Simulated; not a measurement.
# K2LiAlF5, a composed functional: a self-consistent calculation at fixed positions

Program: an electronic-structure code (development build), plane waves with its own PAW datasets. The cell is a crystal's, with a point defect. It was generated, and needn't be a real material.

## Input

Lengths are in Å, energies in eV and positions fractional. Keys for the starting density, mixing and convergence are left out.

```yaml
crystal:
  lattice:
    - [0.033756, 4.131143, 3.986255]
    - [3.92171, 0.12247, 3.897542]
    - [4.016992, 4.137712, 0.027187]
  atoms:
    - { symbol: K, position: [0.23808, 0.261532, 0.249399] }
    - { symbol: K, position: [0.727072, 0.779954, 0.753968] }
    - { symbol: Li, position: [0.47759, 0.493943, 0.530793] }
    - { symbol: Al, position: [0.98937, 0.005291, 0.025675] }
    - { symbol: F, position: [0.19666, 0.815283, 0.240597] }
    - { symbol: F, position: [0.202957, 0.785696, 0.769192] }
    - { symbol: F, position: [0.772368, 0.198289, 0.791355] }
    - { symbol: F, position: [0.216907, 0.229978, 0.759241] }
    - { symbol: F, position: [0.769204, 0.766132, 0.234166] }
kpoints:
  mp_grid: { grid: [4, 4, 4], shift: [0.5, 0.5, 0.0] }
magnetization:
  spin_polarized: false
scf:
  occupations: { method: fermi_dirac }
  lower_state_search: "off"
hamiltonian:
  pseudopotentials: { kind: paw }
  xc: { exchange: pbe, correlation: lyp }
basis:
  ecutwfc: 420
```

## Result

- Free energy: -7879.4876 eV per cell, -875.4986 eV per atom (its zero depends on the PAW datasets)
- Energy extrapolated to zero smearing: -7879.4567 eV per cell
- Valence electrons: 59
- k-points at the start of the run: 32
- Spin: not polarised

Electrons near each atom are the smooth valence density's integral over a sphere (radii in Å: K 1.40, Li 1.40, Al 1.40, F 0.96). The spheres may overlap, only waves up to 11 Å⁻¹ are summed, and the values aren't ionic charges.

| Atom | Electrons |
|---|---|
| K 1 | 7.87 |
| K 2 | 7.87 |
| Li 3 | 2.73 |
| Al 4 | 4.21 |
| F 5 | 6.77 |
| F 6 | 6.75 |
| F 7 | 6.75 |
| F 8 | 6.77 |
| F 9 | 6.75 |

Long-wave Fourier components of the smooth valence density, as its integral over the cell times exp(-iG·r), in electrons:

| h k l | d, Å | Re | Im |
|---|---|---|---|
| 1 1 1 | 4.667 | 1.80 | 6.45 |
| 0 0 1 | 4.627 | 3.10 | 6.36 |
| 1 0 0 | 4.618 | 5.59 | -5.89 |
| 0 1 0 | 4.482 | 7.22 | 5.69 |
| 1 0 1 | 4.070 | -2.31 | 0.49 |
| 0 1 1 | 3.951 | 9.04 | 1.95 |
| 1 1 0 | 3.927 | -2.79 | 1.10 |
| 1 1 2 | 2.882 | 6.53 | 2.57 |
| 2 1 1 | 2.868 | -3.34 | 0.54 |
| 1 0 -1 | 2.808 | 6.48 | 1.53 |
| 1 -1 0 | 2.790 | 8.42 | -1.06 |
| 0 1 -1 | 2.785 | -2.87 | -1.67 |
| 1 2 1 | 2.763 | 5.96 | -1.89 |
| 2 1 2 | 2.478 | -3.34 | 5.47 |

This state isn't known to be the ground state.
